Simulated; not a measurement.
# F4Mg2, r2SCAN: a self-consistent calculation at fixed positions

Program: an electronic-structure code (development build), plane waves with its own PAW datasets. The cell is a known structure type with other elements put in, then strained and with its atoms displaced. It was generated, and needn't be a real material.

## Input

Lengths are in Å, energies in eV and positions fractional. Keys for the starting density, mixing and convergence are left out.

```yaml
crystal:
  lattice:
    - [4.945708, 0.053946, -0.000621]
    - [0.053946, 5.024478, 0.028246]
    - [-0.000423, 0.01924, 3.382903]
  atoms:
    - { symbol: F, position: [0.284668, 0.303807, 0.061521] }
    - { symbol: F, position: [0.203573, 0.808862, 0.548931] }
    - { symbol: F, position: [0.737529, 0.701061, 0.028502] }
    - { symbol: F, position: [0.786878, 0.209514, 0.477468] }
    - { symbol: Mg, position: [0.005257, 0.995915, 0.995772] }
    - { symbol: Mg, position: [0.462635, 0.513054, 0.497408] }
kpoints:
  mp_grid: { grid: [4, 4, 5], shift: [0.0, 0.5, 0.0] }
magnetization:
  spin_polarized: false
scf:
  occupations: { method: gaussian, width: 0.0416 }
  lower_state_search: "off"
hamiltonian:
  pseudopotentials: { kind: paw }
  xc: r2scan
basis:
  ecutwfc: 500
```

## Result

- Free energy: -7101.6430 eV per cell, -1183.6072 eV per atom (its zero depends on the PAW datasets)
- Energy extrapolated to zero smearing: -7101.6430 eV per cell
- Valence electrons: 48
- k-points at the start of the run: 40
- Spin: not polarised

Electrons near each atom are the smooth valence density's integral over a sphere (radii in Å: F 0.96, Mg 1.40). The spheres may overlap, only waves up to 11 Å⁻¹ are summed, and the values aren't ionic charges.

| Atom | Electrons |
|---|---|
| F 1 | 6.74 |
| F 2 | 6.77 |
| F 3 | 6.73 |
| F 4 | 6.72 |
| Mg 5 | 9.07 |
| Mg 6 | 9.03 |

Long-wave Fourier components of the smooth valence density, as its integral over the cell times exp(-iG·r), in electrons:

| h k l | d, Å | Re | Im |
|---|---|---|---|
| 0 1 0 | 5.023 | -0.11 | 0.70 |
| 1 0 0 | 4.945 | 1.71 | -1.86 |
| 1 1 0 | 3.563 | 16.1 | 1.69 |
| 1 -1 0 | 3.486 | 16.1 | 0.37 |
| 0 0 1 | 3.383 | -0.20 | -2.27 |
| 0 1 1 | 2.821 | 3.98 | 2.00 |
| 1 0 -1 | 2.792 | 8.07 | 0.41 |
| 1 0 1 | 2.791 | 10.6 | 2.63 |
| 0 1 -1 | 2.791 | 10.5 | -1.34 |
| 0 2 0 | 2.512 | -2.90 | 0.47 |
| 2 0 0 | 2.472 | -5.44 | 3.33 |
| 1 1 1 | 2.463 | -16.9 | 3.05 |
| 1 1 -1 | 2.444 | -18.4 | -3.41 |
| 1 -1 -1 | 2.438 | 16.0 | 0.83 |

This state isn't known to be the ground state.
